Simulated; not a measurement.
# C8Ca4, r2SCAN: a self-consistent calculation at fixed positions

Program: an electronic-structure code (development build), plane waves with its own PAW datasets. The cell is strained, with displaced atoms. It was generated, and needn't be a real material.

## Input

Lengths are in Å, energies in eV and positions fractional. Keys for the starting density, mixing and convergence are left out.

```yaml
crystal:
  lattice:
    - [4.19627409, 6.13329715, 0.22890352]
    - [4.09266733, -6.07408088, -0.21228362]
    - [0.16307027, 0.09541425, -3.96061853]
  atoms:
    - { symbol: C, position: [0.31757651, 0.0684497, 0.81230244] }
    - { symbol: C, position: [0.69506525, 0.94272642, 0.16840281] }
    - { symbol: Ca, position: [0.50991717, 0.21521955, 0.30286538] }
    - { symbol: Ca, position: [0.49396927, 0.76349062, 0.70917935] }
    - { symbol: Ca, position: [0.98690324, 0.74132107, 0.19633271] }
    - { symbol: Ca, position: [0.03725, 0.24616903, 0.75355618] }
    - { symbol: C, position: [0.19059116, 0.94036828, 0.69332526] }
    - { symbol: C, position: [0.81171659, 0.06775502, 0.32833201] }
    - { symbol: C, position: [0.76546381, 0.42262019, 0.68439933] }
    - { symbol: C, position: [0.24285787, 0.57853039, 0.31294537] }
    - { symbol: C, position: [0.76898157, 0.56957671, 0.79161381] }
    - { symbol: C, position: [0.25286143, 0.43616645, 0.17289946] }
kpoints:
  mp_grid: { grid: [3, 3, 5], shift: [0.5, 0.0, 0.5] }
magnetization:
  spin_polarized: false
scf:
  occupations: { method: methfessel_paxton, width: 0.1456 }
  lower_state_search: "off"
hamiltonian:
  pseudopotentials: { kind: paw }
  xc: r2scan
basis:
  ecutwfc: 500
```

## Result

- Free energy: -9299.4083 eV per cell, -774.9507 eV per atom (its zero depends on the PAW datasets)
- Energy extrapolated to zero smearing: -9299.4083 eV per cell
- Valence electrons: 72
- k-points at the start of the run: 23
- Spin: not polarised

Electrons near each atom are the smooth valence density's integral over a sphere (radii in Å: C 1.06, Ca 1.40). The spheres may overlap, only waves up to 11 Å⁻¹ are summed, and the values aren't ionic charges.

| Atom | Electrons |
|---|---|
| C 1 | 4.50 |
| C 2 | 4.39 |
| Ca 3 | 8.42 |
| Ca 4 | 8.39 |
| Ca 5 | 8.43 |
| Ca 6 | 8.43 |
| C 7 | 4.46 |
| C 8 | 4.36 |
| C 9 | 4.47 |
| C 10 | 4.33 |
| C 11 | 4.50 |
| C 12 | 4.32 |

Long-wave Fourier components of the smooth valence density, as its integral over the cell times exp(-iG·r), in electrons:

| h k l | d, Å | Re | Im |
|---|---|---|---|
| 1 0 0 | 6.907 | 0.67 | -0.95 |
| 0 1 0 | 6.803 | 2.65 | -0.11 |
| 1 -1 0 | 6.107 | -2.29 | -0.09 |
| 1 1 0 | 4.141 | -4.11 | 0.39 |
| 0 0 1 | 3.962 | -1.57 | 1.21 |
| 2 -1 0 | 3.677 | 6.31 | -1.73 |
| 1 -2 0 | 3.630 | 0.13 | 0.20 |
| 0 1 1 | 3.484 | 0.17 | 2.19 |
| 1 0 1 | 3.476 | 5.23 | -0.20 |
| 2 0 0 | 3.453 | 5.22 | -0.67 |
| 0 2 0 | 3.402 | -10.2 | -3.17 |
| 1 0 -1 | 3.399 | 2.14 | -0.87 |
| 0 1 -1 | 3.367 | -1.09 | 2.51 |
| 1 -1 -1 | 3.342 | 7.40 | -3.20 |

This state isn't known to be the ground state.
